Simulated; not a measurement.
# Er2O8Bi4Cl2, PBEsol: a self-consistent calculation at fixed positions

Program: an electronic-structure code (development build), plane waves with its own PAW datasets. The cell is a slab in vacuum. It was generated, and needn't be a real material.

## Input

Lengths are in Å, energies in eV and positions fractional. Keys for the starting density, mixing and convergence are left out.

```yaml
crystal:
  lattice:
    - [5.415853, 0.0, 0.0]
    - [-2.856892, -9.379471, 0.0]
    - [0.0, 0.0, 17.256405]
  atoms:
    - { symbol: Er, position: [0.397012, 0.931031, 0.135227] }
    - { symbol: Er, position: [0.843567, 0.855103, 0.280454] }
    - { symbol: O, position: [0.592855, 0.839839, 0.032522] }
    - { symbol: O, position: [0.047593, 0.738462, 0.186112] }
    - { symbol: O, position: [0.095699, 0.829953, 0.030129] }
    - { symbol: O, position: [0.539183, 0.745484, 0.17975] }
    - { symbol: O, position: [0.740862, 0.107731, 0.08624] }
    - { symbol: O, position: [0.180778, 0.030019, 0.220056] }
    - { symbol: O, position: [0.252016, 0.120643, 0.077183] }
    - { symbol: O, position: [0.678874, 0.031276, 0.22613] }
    - { symbol: Bi, position: [0.756569, 0.678668, 0.085388] }
    - { symbol: Bi, position: [0.228726, 0.596209, 0.244553] }
    - { symbol: Bi, position: [0.564798, 0.262728, 0.019821] }
    - { symbol: Bi, position: [0.002231, 0.183169, 0.174662] }
    - { symbol: Cl, position: [0.170036, 0.483112, 0.059036] }
    - { symbol: Cl, position: [0.639692, 0.395597, 0.202685] }
kpoints:
  mp_grid: { grid: [4, 2, 1], shift: [0.0, 0.0, 0.0] }
magnetization:
  spin_polarized: false
scf:
  occupations: { method: fermi_dirac }
  lower_state_search: "off"
hamiltonian:
  pseudopotentials: { kind: paw }
  xc: pbesol
basis:
  ecutwfc: 420
```

## Result

- Free energy: -79519.4019 eV per cell, -4969.9626 eV per atom (its zero depends on the PAW datasets)
- Energy extrapolated to zero smearing: -79518.7516 eV per cell
- Valence electrons: 166
- k-points at the start of the run: 6
- Spin: not polarised

Electrons near each atom are the smooth valence density's integral over a sphere (radii in Å: Er 1.40, O 0.95, Bi 1.40, Cl 1.28). The spheres may overlap, only waves up to 11 Å⁻¹ are summed, and the values aren't ionic charges.

| Atom | Electrons |
|---|---|
| Er 1 | 20.06 |
| Er 2 | 19.97 |
| O 3 | 5.39 |
| O 4 | 5.61 |
| O 5 | 5.38 |
| O 6 | 5.65 |
| O 7 | 5.60 |
| O 8 | 5.59 |
| O 9 | 5.55 |
| O 10 | 5.62 |
| Bi 11 | 12.75 |
| Bi 12 | 12.71 |
| Bi 13 | 12.62 |
| Bi 14 | 12.90 |
| Cl 15 | 6.11 |
| Cl 16 | 6.11 |

Long-wave Fourier components of the smooth valence density, as its integral over the cell times exp(-iG·r), in electrons:

| h k l | d, Å | Re | Im |
|---|---|---|---|
| 0 0 1 | 17.256 | 82.0 | -114 |
| 0 1 0 | 9.380 | 33.0 | 26.3 |
| 0 0 2 | 8.628 | -26.2 | -75.3 |
| 0 1 1 | 8.241 | 39.6 | -25.4 |
| 0 1 -1 | 8.241 | -12.0 | 26.5 |
| 0 1 2 | 6.350 | -7.54 | -37.5 |
| 0 1 -2 | 6.350 | -13.5 | -2.38 |
| 0 0 3 | 5.752 | -16.4 | -2.68 |
| 1 -1 0 | 5.225 | 0.80 | -0.06 |
| 1 0 0 | 5.181 | -2.99 | 7.49 |
| 1 -1 1 | 5.001 | -1.80 | -13.9 |
| 1 -1 -1 | 5.001 | -19.2 | -5.52 |
| 1 0 1 | 4.962 | -11.1 | -6.87 |
| 1 0 -1 | 4.962 | -18.9 | 6.36 |

This state isn't known to be the ground state.
